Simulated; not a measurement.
# Eu2Hg3Tl, PBE: a self-consistent calculation at fixed positions

Program: an electronic-structure code (development build), plane waves with its own PAW datasets. The cell is a crystal's, with a point defect. It was generated, and needn't be a real material.

## Input

Lengths are in Å, energies in eV and positions fractional. Keys for the starting density, mixing and convergence are left out.

```yaml
crystal:
  lattice:
    - [4.931939, -0.000309, -0.001084]
    - [-2.466237, 4.26933, 0.001096]
    - [-0.001617, 0.000953, 7.351658]
  atoms:
    - { symbol: Eu, position: [0.03091, 0.015567, 0.021707] }
    - { symbol: Eu, position: [0.978235, 0.984222, 0.503179] }
    - { symbol: Hg, position: [0.29813, 0.686268, 0.220719] }
    - { symbol: Hg, position: [0.343522, 0.665825, 0.750387] }
    - { symbol: Tl, position: [0.662707, 0.343309, 0.273395] }
    - { symbol: Hg, position: [0.708245, 0.371123, 0.757792] }
kpoints:
  mp_grid: { grid: [4, 4, 3], shift: [0.0, 0.0, 0.0] }
magnetization:
  spin_polarized: false
scf:
  occupations: { method: fermi_dirac }
  lower_state_search: "off"
hamiltonian:
  pseudopotentials: { kind: paw }
  xc: pbe
basis:
  ecutwfc: 420
```

## Result

- Free energy: -70406.1709 eV per cell, -11734.3618 eV per atom (its zero depends on the PAW datasets)
- Energy extrapolated to zero smearing: -70405.2963 eV per cell
- Valence electrons: 107
- k-points at the start of the run: 26
- Spin: not polarised

Electrons near each atom are the smooth valence density's integral over a sphere (radii in Å: Eu 1.40, Hg 1.40, Tl 1.40). The spheres may overlap, only waves up to 11 Å⁻¹ are summed, and the values aren't ionic charges.

| Atom | Electrons |
|---|---|
| Eu 1 | 14.75 |
| Eu 2 | 14.73 |
| Hg 3 | 18.73 |
| Hg 4 | 18.66 |
| Tl 5 | 11.46 |
| Hg 6 | 18.67 |

Long-wave Fourier components of the smooth valence density, as its integral over the cell times exp(-iG·r), in electrons:

| h k l | d, Å | Re | Im |
|---|---|---|---|
| 0 0 1 | 7.352 | 2.48 | 5.47 |
| 1 -1 0 | 4.271 | -6.28 | 1.62 |
| 1 0 0 | 4.271 | 2.06 | -5.60 |
| 0 1 0 | 4.269 | -5.39 | 8.87 |
| 1 -1 -1 | 3.694 | -2.86 | 1.61 |
| 1 0 -1 | 3.693 | 8.24 | -2.13 |
| 1 0 1 | 3.692 | -9.35 | -11.2 |
| 0 1 1 | 3.692 | 3.04 | -7.68 |
| 1 -1 1 | 3.692 | -1.21 | -0.09 |
| 0 1 -1 | 3.691 | -4.94 | 9.24 |
| 0 0 2 | 3.676 | -28.2 | -4.81 |
| 1 -1 -2 | 2.787 | 34.5 | -1.65 |
| 1 0 -2 | 2.786 | 40.3 | 6.05 |
| 0 1 2 | 2.786 | 45.0 | -9.59 |

This state isn't known to be the ground state.
